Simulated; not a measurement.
# Hg4Cd4Br4Se4, a composed functional: a self-consistent calculation at fixed positions

Program: an electronic-structure code (development build), plane waves with its own PAW datasets. The cell is a known structure type with other elements put in, at an estimated volume. It was generated, and needn't be a real material.

## Input

Lengths are in Å, energies in eV and positions fractional. Keys for the starting density, mixing and convergence are left out.

```yaml
crystal:
  lattice:
    - [9.292998, 0.0, 0.0]
    - [4.646499, -9.477969, 0.0]
    - [0.0, 0.0, -4.758128]
  atoms:
    - { symbol: Hg, position: [0.7382, 0.0, 0.5] }
    - { symbol: Hg, position: [0.2618, 0.0, 0.5] }
    - { symbol: Hg, position: [0.8529, 0.2942, 0.5] }
    - { symbol: Hg, position: [0.1471, 0.7058, 0.5] }
    - { symbol: Cd, position: [0.5736, 0.2794, 0.0] }
    - { symbol: Cd, position: [0.4264, 0.7206, 0.0] }
    - { symbol: Cd, position: [0.853, 0.7206, 0.0] }
    - { symbol: Cd, position: [0.147, 0.2794, 0.0] }
    - { symbol: Br, position: [0.7525, 0.495, 0.0] }
    - { symbol: Br, position: [0.2475, 0.505, 0.0] }
    - { symbol: Br, position: [0.5, 0.0, 0.0] }
    - { symbol: Br, position: [0.0, 0.0, 0.0] }
    - { symbol: Se, position: [0.6078, 0.2586, 0.5] }
    - { symbol: Se, position: [0.3922, 0.7414, 0.5] }
    - { symbol: Se, position: [0.8664, 0.7414, 0.5] }
    - { symbol: Se, position: [0.1336, 0.2586, 0.5] }
kpoints:
  mp_grid: { grid: [2, 2, 4], shift: [0.0, 0.0, 0.0] }
magnetization:
  spin_polarized: false
scf:
  occupations: { method: fermi_dirac }
  lower_state_search: "off"
hamiltonian:
  pseudopotentials: { kind: paw }
  xc: { exchange: slater, correlation: lda }
basis:
  ecutwfc: 420
```

## Result

- Free energy: -118870.1477 eV per cell, -7429.3842 eV per atom (its zero depends on the PAW datasets)
- Energy extrapolated to zero smearing: -118870.0494 eV per cell
- Valence electrons: 252
- k-points at the start of the run: 9
- Spin: not polarised

Electrons near each atom are the smooth valence density's integral over a sphere (radii in Å: Hg 1.40, Cd 1.40, Br 1.40, Se 1.40). The spheres may overlap, only waves up to 11 Å⁻¹ are summed, and the values aren't ionic charges.

| Atom | Electrons |
|---|---|
| Hg 1 | 18.66 |
| Hg 2 | 18.66 |
| Hg 3 | 18.68 |
| Hg 4 | 18.68 |
| Cd 5 | 18.89 |
| Cd 6 | 18.89 |
| Cd 7 | 18.89 |
| Cd 8 | 18.89 |
| Br 9 | 6.02 |
| Br 10 | 6.02 |
| Br 11 | 5.99 |
| Br 12 | 5.99 |
| Se 13 | 15.36 |
| Se 14 | 15.36 |
| Se 15 | 15.36 |
| Se 16 | 15.36 |

Long-wave Fourier components of the smooth valence density, as its integral over the cell times exp(-iG·r), in electrons:

| h k l | d, Å | Re | Im |
|---|---|---|---|
| 0 1 0 | 9.478 | 10.3 | 0.00 |
| 1 0 0 | 8.344 | 5.61 | 0.00 |
| 1 1 0 | 8.344 | 5.61 | 0.00 |
| 1 2 0 | 5.225 | -17.2 | 0.00 |
| 1 -1 0 | 5.225 | -17.2 | 0.00 |
| 0 0 1 | 4.758 | -32.2 | 0.00 |
| 0 2 0 | 4.739 | -91.0 | 0.00 |
| 2 1 0 | 4.646 | -92.1 | 0.00 |
| 0 1 1 | 4.252 | -31.4 | 0.00 |
| 0 1 -1 | 4.252 | -31.4 | 0.00 |
| 2 0 0 | 4.172 | -25.6 | 0.00 |
| 2 2 0 | 4.172 | -25.6 | 0.00 |
| 1 0 1 | 4.133 | -22.4 | 0.00 |
| 1 0 -1 | 4.133 | -22.4 | 0.00 |

This state isn't known to be the ground state.
